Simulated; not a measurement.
# Y4Rh4Al4, PBE: a self-consistent calculation at fixed positions

Program: an electronic-structure code (development build), plane waves with its own PAW datasets. The cell is a known structure type with other elements put in, then strained and with its atoms displaced. It was generated, and needn't be a real material.

## Input

Lengths are in Å, energies in eV and positions fractional. Keys for the starting density, mixing and convergence are left out.

```yaml
crystal:
  lattice:
    - [7.157602, 0.000295, 0.006772]
    - [0.00018, 4.364882, -0.002666]
    - [0.007906, -0.0051, 8.348562]
  atoms:
    - { symbol: "Y", position: [0.034141, 0.211382, 0.682858] }
    - { symbol: "Y", position: [0.459767, 0.737737, 0.178234] }
    - { symbol: "Y", position: [0.523656, 0.203161, 0.817921] }
    - { symbol: "Y", position: [0.973307, 0.724262, 0.304766] }
    - { symbol: Rh, position: [0.262823, 0.235826, 0.379275] }
    - { symbol: Rh, position: [0.245558, 0.745029, 0.88789] }
    - { symbol: Rh, position: [0.766769, 0.240034, 0.150666] }
    - { symbol: Rh, position: [0.723918, 0.76187, 0.624242] }
    - { symbol: Al, position: [0.142401, 0.216378, 0.06968] }
    - { symbol: Al, position: [0.376634, 0.735982, 0.571937] }
    - { symbol: Al, position: [0.648578, 0.264171, 0.429523] }
    - { symbol: Al, position: [0.850585, 0.743191, 0.952504] }
kpoints:
  mp_grid: { grid: [3, 4, 2], shift: [0.0, 0.5, 0.0] }
magnetization:
  spin_polarized: false
scf:
  occupations: { method: fermi_dirac }
  lower_state_search: "off"
hamiltonian:
  pseudopotentials: { kind: paw }
  xc: pbe
basis:
  ecutwfc: 420
```

## Result

- Free energy: -43165.6526 eV per cell, -3597.1377 eV per atom (its zero depends on the PAW datasets)
- Energy extrapolated to zero smearing: -43165.5140 eV per cell
- Valence electrons: 124
- k-points at the start of the run: 12
- Spin: not polarised

Electrons near each atom are the smooth valence density's integral over a sphere (radii in Å: Y 1.40, Rh 1.40, Al 1.40). The spheres may overlap, only waves up to 11 Å⁻¹ are summed, and the values aren't ionic charges.

| Atom | Electrons |
|---|---|
| Y 1 | 8.77 |
| Y 2 | 8.84 |
| Y 3 | 8.83 |
| Y 4 | 8.85 |
| Rh 5 | 16.18 |
| Rh 6 | 16.22 |
| Rh 7 | 16.27 |
| Rh 8 | 16.21 |
| Al 9 | 2.04 |
| Al 10 | 2.03 |
| Al 11 | 2.07 |
| Al 12 | 1.93 |

Long-wave Fourier components of the smooth valence density, as its integral over the cell times exp(-iG·r), in electrons:

| h k l | d, Å | Re | Im |
|---|---|---|---|
| 0 0 1 | 8.348 | -0.29 | -2.88 |
| 1 0 0 | 7.158 | -1.91 | -1.33 |
| 1 0 1 | 5.439 | -3.87 | -5.28 |
| 1 0 -1 | 5.429 | -6.24 | 0.19 |
| 0 1 0 | 4.365 | 4.85 | 0.51 |
| 0 0 2 | 4.174 | -17.2 | -0.81 |
| 0 1 -1 | 3.870 | 13.5 | -0.39 |
| 0 1 1 | 3.866 | -14.9 | 6.90 |
| 1 1 0 | 3.727 | -0.59 | -1.48 |
| 1 -1 0 | 3.727 | -1.06 | 2.77 |
| 1 0 2 | 3.609 | 41.1 | -6.25 |
| 1 0 -2 | 3.603 | -43.8 | -5.32 |
| 2 0 0 | 3.579 | -25.7 | 0.58 |
| 1 -1 1 | 3.405 | -35.1 | 3.30 |

This state isn't known to be the ground state.
